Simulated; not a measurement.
# Pd5Ce, a composed functional: a self-consistent calculation at fixed positions

Program: an electronic-structure code (development build), plane waves with its own PAW datasets. The cell is a known structure type with other elements put in, at an estimated volume. It was generated, and needn't be a real material.

## Input

Lengths are in Å, energies in eV and positions fractional. Keys for the starting density, mixing and convergence are left out.

```yaml
crystal:
  lattice:
    - [2.675722, 4.634482, 0.0]
    - [-2.675722, 4.634482, 0.0]
    - [0.0, 0.0, 4.474009]
  atoms:
    - { symbol: Pd, position: [0.3333, 0.3334, 0.0] }
    - { symbol: Pd, position: [0.6666, 0.6667, 0.0] }
    - { symbol: Pd, position: [0.5, 0.5, 0.5] }
    - { symbol: Pd, position: [0.5, 0.0, 0.5] }
    - { symbol: Pd, position: [0.0, 0.5, 0.5] }
    - { symbol: Ce, position: [0.0, 0.0, 0.0] }
kpoints:
  mp_grid: { grid: [2, 2, 2], shift: [0, 0, 0] }
magnetization:
  spin_polarized: false
scf:
  occupations: { method: fermi_dirac, width: 0.1319 }
hamiltonian:
  pseudopotentials: { kind: paw }
  xc:
    exchange: pbe
    correlation: pbe
    exx: { coeff: 0.158, omega: 0.186 }
basis:
  ecutwfc: 420
```

## Result

The hybrid ran on the mesh above. Its free energy and density were then corrected to a 4×4×4 mesh, by adding the change that a PBE run showed between the two meshes.

- Free energy: -41452.3954 eV per cell, -6908.7326 eV per atom (its zero depends on the PAW datasets)
- Valence electrons: 102
- k-points at the start of the run: 6
- Spin: not polarised

Electrons near each atom are the smooth valence density's integral over a sphere (radii in Å: Pd 1.40, Ce 1.40). The spheres may overlap, only waves up to 11 Å⁻¹ are summed, and the values aren't ionic charges.

| Atom | Electrons |
|---|---|
| Pd 1 | 17.38 |
| Pd 2 | 17.38 |
| Pd 3 | 17.40 |
| Pd 4 | 17.40 |
| Pd 5 | 17.40 |
| Ce 6 | 9.11 |

Long-wave Fourier components of the smooth valence density, as the integral over the cell of the density times exp(-iG·r), in electrons:

| h k l | d, Å | Re | Im |
|---|---|---|---|
| 0 1 0 | 4.635 | -22.2 | 0.00 |
| 1 0 0 | 4.635 | -22.2 | 0.00 |
| 1 1 0 | 4.635 | -22.2 | 0.00 |
| 0 0 1 | 4.474 | -7.24 | 0.00 |
| 0 1 1 | 3.219 | 5.00 | 0.00 |
| 0 1 -1 | 3.219 | 5.00 | 0.00 |
| 1 0 1 | 3.219 | 5.00 | 0.00 |
| 1 0 -1 | 3.219 | 5.00 | 0.00 |
| 1 1 1 | 3.219 | 5.01 | 0.00 |
| 1 1 -1 | 3.219 | 5.01 | 0.00 |
| 1 -1 0 | 2.676 | 14.0 | 0.01 |
| 1 2 0 | 2.676 | 14.0 | -0.01 |
| 2 1 0 | 2.676 | 14.0 | 0.01 |
| 0 2 0 | 2.317 | 20.5 | 0.01 |

This state isn't known to be the ground state. Spin polarisation was switched off, and a magnetic state may lie much lower.
